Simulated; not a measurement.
# S4CdBe2, a composed functional: a self-consistent calculation at fixed positions

Program: an electronic-structure code (development build), plane waves with its own PAW datasets. The cell is a known structure type with other elements put in, at an estimated volume, with no exact symmetry. It was generated, and needn't be a real material.

## Input

Lengths are in Å, energies in eV and positions fractional. Keys for the starting density, mixing and convergence are left out.

```yaml
crystal:
  lattice:
    - [0.0512637, 5.26970199, 0.04649892]
    - [5.49138475, 0.0512637, -0.04767369]
    - [2.81553633, 2.61735989, -4.96964028]
  atoms:
    - { symbol: S, position: [0.348036, 0.37742, 0.732688] }
    - { symbol: S, position: [0.627221, 0.136125, 0.274249] }
    - { symbol: S, position: [0.886846, 0.866998, 0.742932] }
    - { symbol: S, position: [0.068896, 0.62599, 0.285172] }
    - { symbol: Cd, position: [0.479791, 0.488807, 0.016068] }
    - { symbol: Be, position: [0.722506, 0.21111, 0.525045] }
    - { symbol: Be, position: [0.981228, 0.006391, 0.002128] }
kpoints:
  mp_grid: { grid: [4, 4, 4], shift: [0.5, 0.5, 0.0] }
magnetization:
  spin_polarized: false
scf:
  occupations: { method: fermi_dirac, width: 0.0768 }
  lower_state_search: "off"
hamiltonian:
  pseudopotentials: { kind: paw }
  xc:
    exchange: { pbe: { weight: 1.0, kappa: 0.782, mu: 0.1769 } }
    correlation: pbe
basis:
  ecutwfc: 420
```

## Result

- Free energy: -11978.0931 eV per cell, -1711.1562 eV per atom (its zero depends on the PAW datasets)
- Energy extrapolated to zero smearing: -11978.0382 eV per cell
- Valence electrons: 48
- k-points at the start of the run: 32
- Spin: not polarised

Electrons near each atom are the smooth valence density's integral over a sphere (radii in Å: S 1.32, Cd 1.40, Be 1.31). The spheres may overlap, only waves up to 11 Å⁻¹ are summed, and the values aren't ionic charges.

| Atom | Electrons |
|---|---|
| S 1 | 5.20 |
| S 2 | 5.39 |
| S 3 | 5.26 |
| S 4 | 5.17 |
| Cd 5 | 19.03 |
| Be 6 | 2.00 |
| Be 7 | 1.75 |

Long-wave Fourier components of the smooth valence density, as its integral over the cell times exp(-iG·r), in electrons:

| h k l | d, Å | Re | Im |
|---|---|---|---|
| 0 0 1 | 4.968 | 14.5 | -1.41 |
| 0 1 1 | 4.842 | -15.7 | 1.57 |
| 0 1 0 | 4.769 | -15.7 | -2.29 |
| 1 0 0 | 4.689 | -13.9 | -0.33 |
| 1 0 1 | 4.621 | -13.7 | -1.27 |
| 1 1 1 | 3.838 | 15.2 | -0.13 |
| 1 -1 0 | 3.765 | 15.3 | -0.20 |
| 1 1 0 | 3.038 | 13.2 | 13.3 |
| 1 -1 -1 | 3.037 | 16.1 | -7.86 |
| 1 1 2 | 3.037 | 14.4 | -10.2 |
| 1 -1 1 | 2.965 | 13.6 | 9.38 |
| 0 1 2 | 2.858 | -12.8 | 1.33 |
| 1 0 -1 | 2.827 | -13.3 | -3.16 |
| 0 1 -1 | 2.814 | -11.9 | -1.82 |

This state isn't known to be the ground state.
